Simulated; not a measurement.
# FeSnAg2S4, PBE: a self-consistent calculation at fixed positions

Program: an electronic-structure code (development build), plane waves with its own PAW datasets. The cell is strained, with displaced atoms. It was generated, and needn't be a real material.

## Input

Lengths are in Å, energies in eV and positions fractional. Keys for the starting density, mixing and convergence are left out.

```yaml
crystal:
  lattice:
    - [0.100987, 5.795811, 0.083049]
    - [5.898064, 0.100987, 0.145623]
    - [2.860498, 2.869112, -5.420642]
  atoms:
    - { symbol: Fe, position: [0.995311, 0.02529, 0.994189] }
    - { symbol: Sn, position: [0.496893, 0.481307, 0.996523] }
    - { symbol: Ag, position: [0.269598, 0.748102, 0.483496] }
    - { symbol: Ag, position: [0.721966, 0.240515, 0.529326] }
    - { symbol: S, position: [0.35439, 0.43056, 0.760861] }
    - { symbol: S, position: [0.626419, 0.107408, 0.280962] }
    - { symbol: S, position: [0.888408, 0.884688, 0.72325] }
    - { symbol: S, position: [0.124748, 0.631358, 0.238007] }
kpoints:
  mp_grid: { grid: [4, 4, 3], shift: [0.0, 0.0, 0.0] }
magnetization:
  spin_polarized: false
scf:
  occupations: { method: fermi_dirac }
  lower_state_search: "off"
hamiltonian:
  pseudopotentials: { kind: paw }
  xc: pbe
basis:
  ecutwfc: 420
```

## Result

- Free energy: -29292.5314 eV per cell, -3661.5664 eV per atom (its zero depends on the PAW datasets)
- Energy extrapolated to zero smearing: -29292.3443 eV per cell
- Valence electrons: 92
- k-points at the start of the run: 26
- Spin: not polarised

Electrons near each atom are the smooth valence density's integral over a sphere (radii in Å: Fe 1.40, Sn 1.40, Ag 1.40, S 1.32). The spheres may overlap, only waves up to 11 Å⁻¹ are summed, and the values aren't ionic charges.

| Atom | Electrons |
|---|---|
| Fe 1 | 15.11 |
| Sn 2 | 12.36 |
| Ag 3 | 18.26 |
| Ag 4 | 18.12 |
| S 5 | 5.60 |
| S 6 | 5.34 |
| S 7 | 5.28 |
| S 8 | 5.29 |

Long-wave Fourier components of the smooth valence density, as its integral over the cell times exp(-iG·r), in electrons:

| h k l | d, Å | Re | Im |
|---|---|---|---|
| 0 0 1 | 5.528 | -8.16 | 2.10 |
| 0 1 0 | 5.308 | 3.24 | -1.85 |
| 1 0 0 | 5.189 | -1.26 | -0.55 |
| 0 1 1 | 5.096 | 4.50 | -4.20 |
| 1 0 1 | 5.074 | 3.78 | -0.59 |
| 1 1 1 | 4.200 | -7.15 | 0.55 |
| 1 -1 0 | 4.062 | -7.44 | 3.74 |
| 1 1 0 | 3.437 | 49.0 | 14.1 |
| 1 -1 1 | 3.297 | 46.1 | 12.4 |
| 1 1 2 | 3.260 | 45.8 | -11.2 |
| 1 -1 -1 | 3.251 | 47.0 | -9.80 |
| 0 1 -1 | 3.196 | -2.11 | -2.53 |
| 1 0 -1 | 3.149 | 10.4 | -0.83 |
| 1 0 2 | 3.071 | 6.28 | -0.88 |

This state isn't known to be the ground state.
